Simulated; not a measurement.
# Ni4O4Cl4H4, a composed functional: a self-consistent calculation at fixed positions

Program: an electronic-structure code (development build), plane waves with its own PAW datasets. The cell is a known structure type with other elements put in, then strained and with its atoms displaced. It was generated, and needn't be a real material.

## Input

Lengths are in Å, energies in eV and positions fractional. Keys for the starting density, mixing and convergence are left out.

```yaml
crystal:
  lattice:
    - [3.59909, 0.005248, 4.515871]
    - [0.002615, 6.441389, 0.005176]
    - [-2.686205, 0.002778, 4.604795]
  atoms:
    - { symbol: Ni, position: [0.022829, 0.119592, 0.26539] }
    - { symbol: Ni, position: [0.964005, 0.612907, 0.244346] }
    - { symbol: Ni, position: [0.967716, 0.883106, 0.746737] }
    - { symbol: Ni, position: [0.035651, 0.376748, 0.757696] }
    - { symbol: O, position: [0.88355, 0.150314, 0.663794] }
    - { symbol: O, position: [0.117724, 0.650515, 0.855902] }
    - { symbol: O, position: [0.128875, 0.860098, 0.344479] }
    - { symbol: O, position: [0.873575, 0.350429, 0.15456] }
    - { symbol: Cl, position: [0.311842, 0.090078, 0.820902] }
    - { symbol: Cl, position: [0.694263, 0.588801, 0.668299] }
    - { symbol: Cl, position: [0.684965, 0.908024, 0.18837] }
    - { symbol: Cl, position: [0.306174, 0.402851, 0.325318] }
    - { symbol: H, position: [0.67266, 0.140986, 0.857939] }
    - { symbol: H, position: [0.329353, 0.631058, 0.641217] }
    - { symbol: H, position: [0.32916, 0.865489, 0.138289] }
    - { symbol: H, position: [0.673322, 0.3757, 0.339498] }
kpoints:
  mp_grid: { grid: [4, 3, 4], shift: [0.5, 0.5, 0.0] }
magnetization:
  spin_polarized: false
scf:
  occupations: { method: gaussian, width: 0.0182 }
  lower_state_search: "off"
hamiltonian:
  pseudopotentials: { kind: paw }
  xc: { exchange: { rpbe: 0.1, b88: 0.9 }, correlation: pbe }
basis:
  ecutwfc: 420
```

## Result

- Free energy: -30057.1485 eV per cell, -1878.5718 eV per atom (its zero depends on the PAW datasets)
- Energy extrapolated to zero smearing: -30057.1474 eV per cell
- Valence electrons: 128
- k-points at the start of the run: 24
- Spin: not polarised

Electrons near each atom are the smooth valence density's integral over a sphere (radii in Å: Ni 1.38, O 0.95, Cl 1.28, H 0.66). The spheres may overlap, only waves up to 11 Å⁻¹ are summed, and the values aren't ionic charges.

| Atom | Electrons |
|---|---|
| Ni 1 | 18.02 |
| Ni 2 | 18.01 |
| Ni 3 | 17.98 |
| Ni 4 | 18.05 |
| O 5 | 5.70 |
| O 6 | 5.66 |
| O 7 | 5.66 |
| O 8 | 5.71 |
| Cl 9 | 6.24 |
| Cl 10 | 6.26 |
| Cl 11 | 6.24 |
| Cl 12 | 6.26 |
| H 13 | 0.55 |
| H 14 | 0.51 |
| H 15 | 0.55 |
| H 16 | 0.60 |

Long-wave Fourier components of the smooth valence density, as its integral over the cell times exp(-iG·r), in electrons:

| h k l | d, Å | Re | Im |
|---|---|---|---|
| 0 1 0 | 6.441 | 0.28 | -1.39 |
| 1 0 0 | 5.384 | 69.5 | 0.84 |
| 0 0 1 | 4.971 | -0.63 | -0.27 |
| 1 0 1 | 4.566 | 1.48 | 0.42 |
| 1 1 0 | 4.134 | -4.95 | -1.41 |
| 1 -1 0 | 4.128 | 4.94 | 0.97 |
| 0 1 1 | 3.936 | -0.80 | 1.42 |
| 0 1 -1 | 3.934 | -1.28 | -0.19 |
| 1 1 1 | 3.728 | -13.3 | 1.59 |
| 1 -1 1 | 3.722 | -14.2 | 0.90 |
| 0 2 0 | 3.221 | 5.63 | 0.49 |
| 1 0 -1 | 3.131 | -1.41 | -0.33 |
| 2 0 1 | 2.835 | 1.74 | 0.79 |
| 1 1 -1 | 2.817 | -1.67 | 1.02 |

This state isn't known to be the ground state.
